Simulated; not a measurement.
# TaO, PBE: a self-consistent calculation at fixed positions

Program: an electronic-structure code (development build), plane waves with its own PAW datasets. The system is an isolated atom, molecule or cluster in a periodic box.

## Input

Lengths are in Å, energies in eV and positions fractional. Keys for the starting density, mixing and convergence are left out.

```yaml
crystal:
  lattice:
    - [10.350295, 0.0, 0.0]
    - [0.0, 11.112859, 0.0]
    - [0.0, 0.0, 9.139514]
  atoms:
    - { symbol: Ta, position: [0.742022, 0.693708, 0.037819] }
    - { symbol: O, position: [0.823133, 0.865484, 0.847761] }
kpoints:
  mp_grid: { grid: [1, 1, 1], shift: [0.0, 0.0, 0.0] }
magnetization:
  spin_polarized: false
scf:
  occupations: { method: fermi_dirac }
  lower_state_search: "off"
hamiltonian:
  pseudopotentials: { kind: paw }
  xc: pbe
basis:
  ecutwfc: 420
```

## Result

- Free energy: -10487.7948 eV per cell, -5243.8974 eV per atom (its zero depends on the PAW datasets)
- Energy extrapolated to zero smearing: -10487.6617 eV per cell
- Valence electrons: 19
- k-points at the start of the run: 1
- Spin: not polarised

Electrons near each atom are the smooth valence density's integral over a sphere (radii in Å: Ta 1.40, O 0.95). The spheres may overlap, only waves up to 11 Å⁻¹ are summed, and the values aren't ionic charges.

| Atom | Electrons |
|---|---|
| Ta 1 | 10.48 |
| O 2 | 5.18 |

Long-wave Fourier components of the smooth valence density, as its integral over the cell times exp(-iG·r), in electrons:

| h k l | d, Å | Re | Im |
|---|---|---|---|
| 0 1 0 | 11.113 | 0.06 | 15.8 |
| 1 0 0 | 10.350 | 2.18 | 17.2 |
| 0 0 1 | 9.139 | 14.7 | 2.35 |
| 1 1 0 | 7.574 | -12.5 | 1.26 |
| 1 -1 0 | 7.574 | 16.3 | -1.71 |
| 0 1 1 | 7.059 | -2.63 | 16.5 |
| 0 1 -1 | 7.059 | -0.10 | 8.44 |
| 1 0 1 | 6.851 | -0.85 | 15.7 |
| 1 0 -1 | 6.851 | 2.85 | 11.3 |
| 1 1 1 | 5.832 | -15.6 | -0.38 |
| 1 1 -1 | 5.832 | -5.16 | -1.23 |
| 1 -1 1 | 5.832 | 10.7 | 0.19 |
| 1 -1 -1 | 5.832 | 14.5 | -4.35 |
| 0 2 0 | 5.556 | -8.35 | -0.83 |

This state isn't known to be the ground state.
